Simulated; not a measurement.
# B2La2N2Ni2, PBE: a self-consistent calculation at fixed positions

Program: an electronic-structure code (development build), plane waves with its own PAW datasets. The cell is strained, with displaced atoms. It was generated, and needn't be a real material.

## Input

Lengths are in Å, energies in eV and positions fractional. Keys for the starting density, mixing and convergence are left out.

```yaml
crystal:
  lattice:
    - [3.69432, 0.021184, 0.010007]
    - [0.021184, 3.748568, 0.002883]
    - [0.020498, 0.005906, 7.682592]
  atoms:
    - { symbol: B, position: [0.73412, 0.764261, 0.431662] }
    - { symbol: B, position: [0.238506, 0.281852, 0.559637] }
    - { symbol: La, position: [0.246819, 0.246751, 0.160315] }
    - { symbol: La, position: [0.740578, 0.763092, 0.822179] }
    - { symbol: "N", position: [0.758223, 0.733106, 0.185148] }
    - { symbol: "N", position: [0.24494, 0.265115, 0.821299] }
    - { symbol: Ni, position: [0.758292, 0.23832, 0.502971], spin: 2, spin_axis: [0.11924, 0.36005, -0.92528] }
    - { symbol: Ni, position: [0.224607, 0.761276, 0.507444], spin: 2, spin_axis: [0.03716, 0.61356, -0.78877] }
kpoints:
  mp_grid: { grid: [5, 5, 3], shift: [0.5, 0.5, 0.5] }
magnetization:
  noncollinear: true
  spin_orbit: false
scf:
  occupations: { method: methfessel_paxton, width: 0.014 }
hamiltonian:
  pseudopotentials: { kind: paw }
  xc: pbe
basis:
  ecutwfc: 420
```

## Result

- Free energy: -25263.4256 eV per cell, -3157.9282 eV per atom (its zero depends on the PAW datasets)
- Energy extrapolated to zero smearing: -25263.4256 eV per cell
- Valence electrons: 74
- k-points at the start of the run: 38
- Spin: spinor wavefunctions
- Total spin moment of the cell: about (0.0, 0.0, -0.1) μB

Electrons near each atom are the smooth valence density's integral over a sphere (radii in Å: B 1.15, La 1.40, N 1.02, Ni 1.38). The spheres may overlap, only waves up to 11 Å⁻¹ are summed, and the values aren't ionic charges. The spin moments are the program's own, under a smooth weight round each atom that overlaps its neighbours', so an atom can show some of a neighbour's spin and they needn't add up to the total.

| Atom | Electrons | Spin moment (x, y, z), μB |
|---|---|---|
| B 1 | 3.20 | 0.00, 0.01, -0.01 |
| B 2 | 3.31 | 0.00, 0.01, -0.01 |
| La 3 | 8.31 | 0.00, 0.00, 0.00 |
| La 4 | 8.31 | 0.00, 0.00, 0.00 |
| N 5 | 4.71 | 0.00, 0.00, 0.00 |
| N 6 | 4.70 | 0.00, 0.00, 0.00 |
| Ni 7 | 18.65 | 0.00, 0.01, -0.03 |
| Ni 8 | 18.65 | 0.00, 0.01, -0.03 |

Long-wave Fourier components of the smooth valence density, as its integral over the cell times exp(-iG·r), in electrons:

| h k l | d, Å | Re | Im |
|---|---|---|---|
| 0 0 1 | 7.683 | -26.3 | 1.42 |
| 0 0 2 | 3.841 | 21.3 | -2.29 |
| 0 1 0 | 3.748 | 1.72 | 0.00 |
| 1 0 0 | 3.694 | 3.23 | 0.14 |
| 0 1 1 | 3.371 | -2.82 | -0.38 |
| 0 1 -1 | 3.367 | -1.21 | -0.81 |
| 1 0 1 | 3.336 | -2.87 | -0.92 |
| 1 0 -1 | 3.322 | -3.04 | -0.56 |
| 0 1 2 | 2.685 | 0.40 | -0.65 |
| 0 1 -2 | 2.681 | 3.52 | -1.19 |
| 1 0 2 | 2.670 | -0.33 | -1.30 |
| 1 0 -2 | 2.655 | 5.51 | -0.09 |
| 1 1 0 | 2.646 | 10.8 | 1.54 |
| 1 -1 0 | 2.616 | -10.7 | -0.43 |

This state isn't known to be the ground state.
